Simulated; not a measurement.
# Hg4Ba4S8, a composed functional: a self-consistent calculation at fixed positions

Program: an electronic-structure code (development build), plane waves with its own PAW datasets. The cell is a slab in vacuum. It was generated, and needn't be a real material.

## Input

Lengths are in Å, energies in eV and positions fractional. Keys for the starting density, mixing and convergence are left out.

```yaml
crystal:
  lattice:
    - [14.486204, 0.0, 0.0]
    - [-0.011502, -7.285018, 0.0]
    - [0.0, 0.0, 19.52105767]
  atoms:
    - { symbol: Hg, position: [0.358452, 0.428653, 0.43542723] }
    - { symbol: Hg, position: [0.655053, 0.929898, 0.4541257] }
    - { symbol: Hg, position: [0.131145, 0.760447, 0.43829387] }
    - { symbol: Hg, position: [0.85896, 0.272873, 0.45025064] }
    - { symbol: Ba, position: [0.386957, 0.905998, 0.54236564] }
    - { symbol: Ba, position: [0.598067, 0.44387, 0.55164321] }
    - { symbol: Ba, position: [0.105821, 0.260209, 0.55512982] }
    - { symbol: Ba, position: [0.885558, 0.74391, 0.55535457] }
    - { symbol: S, position: [0.519416, 0.684792, 0.45322669] }
    - { symbol: S, position: [0.486215, 0.201964, 0.45282807] }
    - { symbol: S, position: [0.232569, 0.047214, 0.45449548] }
    - { symbol: S, position: [0.757311, 0.531853, 0.44205273] }
    - { symbol: S, position: [0.267785, 0.549409, 0.56457277] }
    - { symbol: S, position: [0.721503, 0.043654, 0.56047891] }
    - { symbol: S, position: [0.025632, 0.557519, 0.43967969] }
    - { symbol: S, position: [0.965767, 0.059222, 0.45416301] }
kpoints:
  mp_grid: { grid: [2, 3, 1], shift: [0.5, 0.5, 0.0] }
magnetization:
  spin_polarized: false
scf:
  occupations: { method: methfessel_paxton, width: 0.1331 }
  lower_state_search: "off"
hamiltonian:
  pseudopotentials: { kind: paw }
  xc:
    exchange: { pbe: { weight: 1.0, kappa: 1.154, mu: 0.2431 } }
    correlation: { pbe: { weight: 1.0, beta: 0.0537 } }
efield:
  axis: 3
  dipole_correction: true
basis:
  ecutwfc: 420
```

## Result

- Free energy: -86726.5385 eV per cell, -5420.4087 eV per atom (its zero depends on the PAW datasets)
- Energy extrapolated to zero smearing: -86726.5387 eV per cell
- Valence electrons: 168
- k-points at the start of the run: 3
- Spin: not polarised

Electrons near each atom are the smooth valence density's integral over a sphere (radii in Å: Hg 1.40, Ba 1.40, S 1.32). The spheres may overlap, only waves up to 11 Å⁻¹ are summed, and the values aren't ionic charges.

| Atom | Electrons |
|---|---|
| Hg 1 | 18.39 |
| Hg 2 | 18.46 |
| Hg 3 | 18.74 |
| Hg 4 | 18.75 |
| Ba 5 | 7.37 |
| Ba 6 | 7.38 |
| Ba 7 | 7.34 |
| Ba 8 | 7.32 |
| S 9 | 5.22 |
| S 10 | 5.20 |
| S 11 | 5.22 |
| S 12 | 5.24 |
| S 13 | 5.14 |
| S 14 | 5.23 |
| S 15 | 5.49 |
| S 16 | 5.42 |

Long-wave Fourier components of the smooth valence density, as its integral over the cell times exp(-iG·r), in electrons:

| h k l | d, Å | Re | Im |
|---|---|---|---|
| 0 0 1 | 19.521 | -155 | -21.8 |
| 1 0 0 | 14.486 | 0.99 | 1.90 |
| 1 0 1 | 11.633 | -2.27 | -4.28 |
| 1 0 -1 | 11.633 | 0.98 | -0.92 |
| 0 0 2 | 9.761 | 121 | 40.0 |
| 1 0 2 | 8.095 | 2.13 | 7.43 |
| 1 0 -2 | 8.095 | -2.69 | 1.40 |
| 0 1 0 | 7.285 | -3.66 | 1.10 |
| 2 0 0 | 7.243 | -9.54 | -0.14 |
| 0 1 1 | 6.825 | 2.38 | 1.30 |
| 0 1 -1 | 6.825 | 2.35 | -2.93 |
| 2 0 1 | 6.791 | 9.63 | 0.01 |
| 2 0 -1 | 6.791 | 7.51 | 0.38 |
| 1 -1 0 | 6.513 | -8.17 | 16.0 |

This state isn't known to be the ground state.
